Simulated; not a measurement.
# Se4GeCdCu2, r2SCAN +U with spin-orbit coupling: a self-consistent calculation at fixed positions

Program: an electronic-structure code (development build), plane waves with its own PAW datasets. The cell is a known structure type with other elements put in, then strained and with its atoms displaced. It was generated, and needn't be a real material.

## Input

Lengths are in Å, energies in eV and positions fractional. Keys for the starting density, mixing and convergence are left out.

```yaml
crystal:
  lattice:
    - [-0.032614, 5.825678, -0.014593]
    - [5.808506, -0.032614, 0.027671]
    - [2.860899, 2.910795, -5.631581]
  atoms:
    - { symbol: Se, position: [0.392584, 0.371521, 0.746674] }
    - { symbol: Se, position: [0.602961, 0.109659, 0.270566] }
    - { symbol: Se, position: [0.872021, 0.888038, 0.734686] }
    - { symbol: Se, position: [0.112317, 0.585274, 0.285245] }
    - { symbol: Ge, position: [0.504948, 0.505306, 0.007386] }
    - { symbol: Cd, position: [0.032485, 0.998255, 0.983489] }
    - { symbol: Cu, position: [0.752699, 0.258114, 0.493854], spin: 1, spin_axis: [0.41134, 0.41852, -0.80972] }
    - { symbol: Cu, position: [0.237972, 0.740422, 0.507546], spin: 1, spin_axis: [0.41134, 0.41852, -0.80972] }
kpoints:
  mp_grid: { grid: [4, 4, 3], shift: [0.0, 0.5, 0.5] }
magnetization:
  noncollinear: true
  spin_orbit: true
scf:
  occupations: { method: fermi_dirac }
hamiltonian:
  pseudopotentials: { kind: paw_fr }
  xc: r2scan
  hubbard:
    projectors: all-electron-ortho-atomic
    sites: [{ species: Cu, l: d, u_eff: 2.8 }]
basis:
  ecutwfc: 500
```

## Result

- Free energy: -47721.1235 eV per cell, -5965.1404 eV per atom (its zero depends on the PAW datasets)
- Energy extrapolated to zero smearing: -47721.1190 eV per cell
- Valence electrons: 136
- k-points at the start of the run: 48
- Spin: spinor wavefunctions, with every site's spin moment under 0.01 μB

Electrons near each atom are the smooth valence density's integral over a sphere (radii in Å: Se 1.40, Ge 1.40, Cd 1.40, Cu 1.40). The spheres may overlap, only waves up to 11 Å⁻¹ are summed, and the values aren't ionic charges.

| Atom | Electrons |
|---|---|
| Se 1 | 15.14 |
| Se 2 | 15.05 |
| Se 3 | 15.10 |
| Se 4 | 15.15 |
| Ge 5 | 12.76 |
| Cd 6 | 18.80 |
| Cu 7 | 18.66 |
| Cu 8 | 18.51 |

Eigenvalues of the Hubbard occupation matrices (spin and orbital together):

- Cu 7 3d: 0.97 0.97 0.98 0.98 0.99 0.99 0.99 0.99 0.99 0.99
- Cu 8 3d: 0.97 0.97 0.99 0.99 0.99 0.99 0.99 0.99 0.99 0.99

Long-wave Fourier components of the smooth valence density, as its integral over the cell times exp(-iG·r), in electrons:

| h k l | d, Å | Re | Im |
|---|---|---|---|
| 0 0 1 | 5.638 | -11.8 | 1.77 |
| 1 0 1 | 5.186 | 1.71 | -1.23 |
| 0 1 0 | 5.183 | 3.08 | -2.23 |
| 1 0 0 | 5.165 | 4.72 | -2.37 |
| 0 1 1 | 5.143 | 5.23 | 3.75 |
| 1 -1 0 | 4.136 | -6.21 | -2.95 |
| 1 1 1 | 4.090 | -6.06 | -0.43 |
| 1 -1 1 | 3.351 | 59.4 | 43.9 |
| 1 -1 -1 | 3.319 | 54.9 | -49.1 |
| 1 1 0 | 3.316 | 49.7 | 42.9 |
| 1 1 2 | 3.306 | 54.0 | -46.6 |
| 0 1 -1 | 3.169 | 8.00 | -3.86 |
| 1 0 2 | 3.165 | 7.73 | 0.60 |
| 1 0 -1 | 3.151 | 0.99 | -3.87 |

This state isn't known to be the ground state.
